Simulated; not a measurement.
# CrF6K2Eu, a composed functional: a self-consistent calculation at fixed positions

Program: an electronic-structure code (development build), plane waves with its own PAW datasets. The cell is a known structure type with other elements put in, at an estimated volume. It was generated, and needn't be a real material.

## Input

Lengths are in Å, energies in eV and positions fractional. Keys for the starting density, mixing and convergence are left out.

```yaml
crystal:
  lattice:
    - [0.0, 4.259922, 4.259922]
    - [4.259922, 0.0, 4.259922]
    - [4.259922, 4.259922, 0.0]
  atoms:
    - { symbol: Cr, position: [0.0, 0.0, 0.0] }
    - { symbol: F, position: [0.7707, 0.2293, 0.2293] }
    - { symbol: F, position: [0.2293, 0.7707, 0.2293] }
    - { symbol: F, position: [0.2293, 0.7707, 0.7707] }
    - { symbol: F, position: [0.7707, 0.2293, 0.7707] }
    - { symbol: F, position: [0.2293, 0.2293, 0.7707] }
    - { symbol: F, position: [0.7707, 0.7707, 0.2293] }
    - { symbol: K, position: [0.25, 0.25, 0.25] }
    - { symbol: K, position: [0.75, 0.75, 0.75] }
    - { symbol: Eu, position: [0.5, 0.5, 0.5] }
kpoints:
  mp_grid: { grid: [4, 4, 4], shift: [0.0, 0.0, 0.0] }
magnetization:
  spin_polarized: false
scf:
  occupations: { method: cold, width: 0.0212 }
hamiltonian:
  pseudopotentials: { kind: paw }
  xc: { exchange: r2scan, correlation: pbe }
total_charge: -2
basis:
  ecutwfc: 500
```

## Result

- Free energy: -20086.2264 eV per cell, -2008.6226 eV per atom (its zero depends on the PAW datasets)
- Energy extrapolated to zero smearing: -20086.2262 eV per cell
- Valence electrons: 93
- k-points at the start of the run: 36 (the crystal's symmetry wasn't imposed)
- Spin: not polarised

Electrons near each atom are the smooth valence density's integral over a sphere (radii in Å: Cr 1.40, F 0.96, K 1.40, Eu 1.40). The spheres may overlap, only waves up to 11 Å⁻¹ are summed, and the values aren't ionic charges.

| Atom | Electrons |
|---|---|
| Cr 1 | 14.52 |
| F 2 | 6.81 |
| F 3 | 6.81 |
| F 4 | 6.81 |
| F 5 | 6.81 |
| F 6 | 6.81 |
| F 7 | 6.81 |
| K 8 | 7.91 |
| K 9 | 7.91 |
| Eu 10 | 15.20 |

Long-wave Fourier components of the smooth valence density, as its integral over the cell times exp(-iG·r), in electrons:

| h k l | d, Å | Re | Im |
|---|---|---|---|
| 0 0 1 | 4.919 | 3.59 | 0.00 |
| 0 1 0 | 4.919 | 3.59 | 0.00 |
| 1 0 0 | 4.919 | 3.56 | 0.00 |
| 1 1 1 | 4.919 | 3.57 | 0.00 |
| 0 1 1 | 4.260 | 24.1 | 0.00 |
| 1 0 1 | 4.260 | 24.0 | 0.00 |
| 1 1 0 | 4.260 | 24.0 | 0.00 |
| 0 1 -1 | 3.012 | 19.2 | 0.00 |
| 1 0 -1 | 3.012 | 19.2 | 0.00 |
| 1 1 2 | 3.012 | 19.2 | 0.00 |
| 1 2 1 | 3.012 | 19.2 | 0.00 |
| 1 -1 0 | 3.012 | 19.2 | 0.00 |
| 2 1 1 | 3.012 | 19.2 | 0.00 |
| 0 1 2 | 2.569 | -1.08 | 0.00 |

This state isn't known to be the ground state.
